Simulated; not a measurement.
# Se2I4Pt2, HSE06: a self-consistent calculation at fixed positions

Program: an electronic-structure code (development build), plane waves with its own PAW datasets. The cell is a known structure type with other elements put in, then strained and with its atoms displaced. It was generated, and needn't be a real material.

## Input

Lengths are in Å, energies in eV and positions fractional. Keys for the starting density, mixing and convergence are left out.

```yaml
crystal:
  lattice:
    - [0.004477, 3.944498, 0.022209]
    - [8.209203, -1.963381, 0.009038]
    - [2.100698, -0.039112, -7.80725]
  atoms:
    - { symbol: Se, position: [0.014874, 0.002598, 0.706253] }
    - { symbol: Se, position: [0.994438, 0.000885, 0.295346] }
    - { symbol: I, position: [0.123766, 0.248702, 0.935164] }
    - { symbol: I, position: [0.873456, 0.741347, 0.066981] }
    - { symbol: I, position: [0.153185, 0.307818, 0.41098] }
    - { symbol: I, position: [0.852997, 0.685889, 0.588908] }
    - { symbol: Pt, position: [0.499487, 0.989796, 0.708317] }
    - { symbol: Pt, position: [0.499151, 0.004256, 0.293719] }
kpoints:
  mp_grid: { grid: [3, 1, 1], shift: [0, 0, 0] }
magnetization:
  spin_polarized: false
scf:
  occupations: { method: fermi_dirac }
hamiltonian:
  pseudopotentials: { kind: paw }
  xc: hse06
basis:
  ecutwfc: 420
```

## Result

The hybrid ran on the mesh above. Its free energy and density were then corrected to a 5×3×3 mesh, by adding the change that a PBE run showed between the two meshes.

- Free energy: -66050.8145 eV per cell, -8256.3518 eV per atom (its zero depends on the PAW datasets)
- Valence electrons: 136
- k-points at the start of the run: 2
- Spin: not polarised

Electrons near each atom are the smooth valence density's integral over a sphere (radii in Å: Se 1.40, I 1.40, Pt 1.40). The spheres may overlap, only waves up to 11 Å⁻¹ are summed, and the values aren't ionic charges.

| Atom | Electrons |
|---|---|
| Se 1 | 16.68 |
| Se 2 | 16.69 |
| I 3 | 14.99 |
| I 4 | 14.98 |
| I 5 | 14.99 |
| I 6 | 14.98 |
| Pt 7 | 18.06 |
| Pt 8 | 18.07 |

Long-wave Fourier components of the smooth valence density, as its integral over the cell times exp(-iG·r), in electrons:

| h k l | d, Å | Re | Im |
|---|---|---|---|
| 0 1 0 | 7.935 | 50.6 | 0.05 |
| 0 0 1 | 7.812 | -14.8 | -0.10 |
| 0 1 1 | 6.460 | -11.5 | 0.17 |
| 0 1 -1 | 4.964 | -3.60 | -0.13 |
| 0 2 1 | 3.974 | -14.7 | -0.43 |
| 0 2 0 | 3.967 | 9.04 | -1.81 |
| 0 1 2 | 3.928 | -9.10 | 0.95 |
| 0 0 2 | 3.906 | -16.4 | 0.30 |
| 1 0 0 | 3.832 | 29.2 | -0.93 |
| 1 -1 0 | 3.823 | 27.5 | -0.99 |
| 1 -1 -1 | 3.537 | 0.52 | 0.52 |
| 1 0 1 | 3.513 | 1.76 | 0.61 |
| 1 0 -1 | 3.373 | 5.13 | 0.41 |
| 1 -1 1 | 3.340 | 7.78 | -0.21 |

This state isn't known to be the ground state.
